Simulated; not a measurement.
# Mn4SSe3, r2SCAN: a self-consistent calculation at fixed positions

Program: an electronic-structure code (development build), plane waves with its own PAW datasets. The cell is a crystal's, with a point defect. It was generated, and needn't be a real material.

## Input

Lengths are in Å, energies in eV and positions fractional. Keys for the starting density, mixing and convergence are left out.

```yaml
crystal:
  lattice:
    - [-2.515295, 5.41995, 2.784784]
    - [2.516868, -2.605206, 5.361602]
    - [2.765253, 2.838681, -0.007455]
  atoms:
    - { symbol: Mn, position: [0.973319, 0.971206, 0.111537] }
    - { symbol: Mn, position: [0.973593, 0.487, 0.504315] }
    - { symbol: Mn, position: [0.549723, 0.784559, 0.696406] }
    - { symbol: Mn, position: [0.504168, 0.25951, 0.219032] }
    - { symbol: S, position: [0.217306, 0.388201, 0.870566] }
    - { symbol: Se, position: [0.248638, 0.87423, 0.374299] }
    - { symbol: Se, position: [0.792689, 0.162132, 0.629727] }
    - { symbol: Se, position: [0.714659, 0.626733, 0.125483] }
kpoints:
  mp_grid: { grid: [3, 3, 5], shift: [0.0, 0.0, 0.0] }
magnetization:
  spin_polarized: false
scf:
  occupations: { method: tetrahedron }
  lower_state_search: "off"
hamiltonian:
  pseudopotentials: { kind: paw }
  xc: r2scan
basis:
  ecutwfc: 500
```

## Result

- Free energy: -32948.6046 eV per cell, -4118.5756 eV per atom (its zero depends on the PAW datasets)
- Valence electrons: 114
- k-points at the start of the run: 23
- Spin: not polarised

Electrons near each atom are the smooth valence density's integral over a sphere (radii in Å: Mn 1.40, S 1.32, Se 1.40). The spheres may overlap, only waves up to 11 Å⁻¹ are summed, and the values aren't ionic charges.

| Atom | Electrons |
|---|---|
| Mn 1 | 14.12 |
| Mn 2 | 14.22 |
| Mn 3 | 14.07 |
| Mn 4 | 13.94 |
| S 5 | 5.17 |
| Se 6 | 14.99 |
| Se 7 | 15.22 |
| Se 8 | 15.14 |

Long-wave Fourier components of the smooth valence density, as its integral over the cell times exp(-iG·r), in electrons:

| h k l | d, Å | Re | Im |
|---|---|---|---|
| 0 1 0 | 6.414 | 5.77 | 6.13 |
| 1 0 0 | 6.188 | 2.10 | 17.6 |
| 1 -1 0 | 4.775 | -3.48 | -4.22 |
| 1 1 0 | 4.189 | 6.05 | -11.0 |
| 1 0 1 | 3.795 | -13.3 | 3.64 |
| 0 0 1 | 3.751 | -10.4 | -13.6 |
| 1 -1 1 | 3.348 | -1.28 | -20.1 |
| 0 1 1 | 3.273 | 1.80 | 0.41 |
| 0 2 0 | 3.207 | -4.76 | 4.19 |
| 0 1 -1 | 3.204 | 0.36 | 3.90 |
| 1 1 1 | 3.190 | 6.80 | 0.47 |
| 2 0 0 | 3.094 | 5.86 | -0.24 |
| 1 -2 0 | 3.012 | 6.72 | -5.64 |
| 2 -1 0 | 2.941 | -15.3 | 12.0 |

This state isn't known to be the ground state.
